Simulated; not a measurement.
# Bi2YIS4, PBE: a self-consistent calculation at fixed positions

Program: an electronic-structure code (development build), plane waves with its own PAW datasets. The cell is a known structure type with other elements put in, then strained and with its atoms displaced. It was generated, and needn't be a real material.

## Input

Lengths are in Å, energies in eV and positions fractional. Keys for the starting density, mixing and convergence are left out.

```yaml
crystal:
  lattice:
    - [4.346399, -0.008264, -0.040118]
    - [-0.008264, 4.36024, -0.008765]
    - [-0.098316, -0.021481, 10.493721]
  atoms:
    - { symbol: Bi, position: [0.525636, 0.498961, 0.737169] }
    - { symbol: Bi, position: [0.449405, 0.522276, 0.270154] }
    - { symbol: "Y", position: [0.995878, 0.007803, 0.993434] }
    - { symbol: I, position: [0.993885, 0.974563, 0.503488] }
    - { symbol: S, position: [0.554268, 0.972746, 0.855019] }
    - { symbol: S, position: [0.005584, 0.489766, 0.891779] }
    - { symbol: S, position: [0.570533, 0.050183, 0.154567] }
    - { symbol: S, position: [0.018704, 0.564282, 0.142978] }
kpoints:
  mp_grid: { grid: [4, 4, 2], shift: [0.5, 0.5, 0.0] }
magnetization:
  spin_polarized: false
scf:
  occupations: { method: fermi_dirac }
  lower_state_search: "off"
hamiltonian:
  pseudopotentials: { kind: paw }
  xc: pbe
basis:
  ecutwfc: 420
```

## Result

- Free energy: -39765.0350 eV per cell, -4970.6294 eV per atom (its zero depends on the PAW datasets)
- Energy extrapolated to zero smearing: -39765.0182 eV per cell
- Valence electrons: 82
- k-points at the start of the run: 16
- Spin: not polarised

Electrons near each atom are the smooth valence density's integral over a sphere (radii in Å: Bi 1.40, Y 1.40, I 1.40, S 1.32). The spheres may overlap, only waves up to 11 Å⁻¹ are summed, and the values aren't ionic charges.

| Atom | Electrons |
|---|---|
| Bi 1 | 12.78 |
| Bi 2 | 12.93 |
| Y 3 | 9.43 |
| I 4 | 15.05 |
| S 5 | 5.68 |
| S 6 | 5.66 |
| S 7 | 5.56 |
| S 8 | 5.69 |

Long-wave Fourier components of the smooth valence density, as its integral over the cell times exp(-iG·r), in electrons:

| h k l | d, Å | Re | Im |
|---|---|---|---|
| 0 0 1 | 10.492 | 5.55 | -0.26 |
| 0 0 2 | 5.246 | -3.37 | 1.28 |
| 0 1 0 | 4.360 | -0.62 | 3.90 |
| 1 0 0 | 4.346 | 0.63 | 1.62 |
| 1 0 -1 | 4.042 | 2.45 | 1.69 |
| 0 1 -1 | 4.032 | -5.31 | -2.82 |
| 0 1 1 | 4.021 | -2.73 | -1.27 |
| 1 0 1 | 3.989 | -6.85 | 0.87 |
| 0 0 3 | 3.497 | -10.7 | 3.29 |
| 1 0 -2 | 3.378 | 34.7 | 2.02 |
| 0 1 -2 | 3.360 | 32.3 | 1.07 |
| 0 1 2 | 3.346 | 31.6 | -0.59 |
| 1 0 2 | 3.317 | 35.7 | 0.19 |
| 1 -1 0 | 3.084 | 20.1 | 2.65 |

This state isn't known to be the ground state.
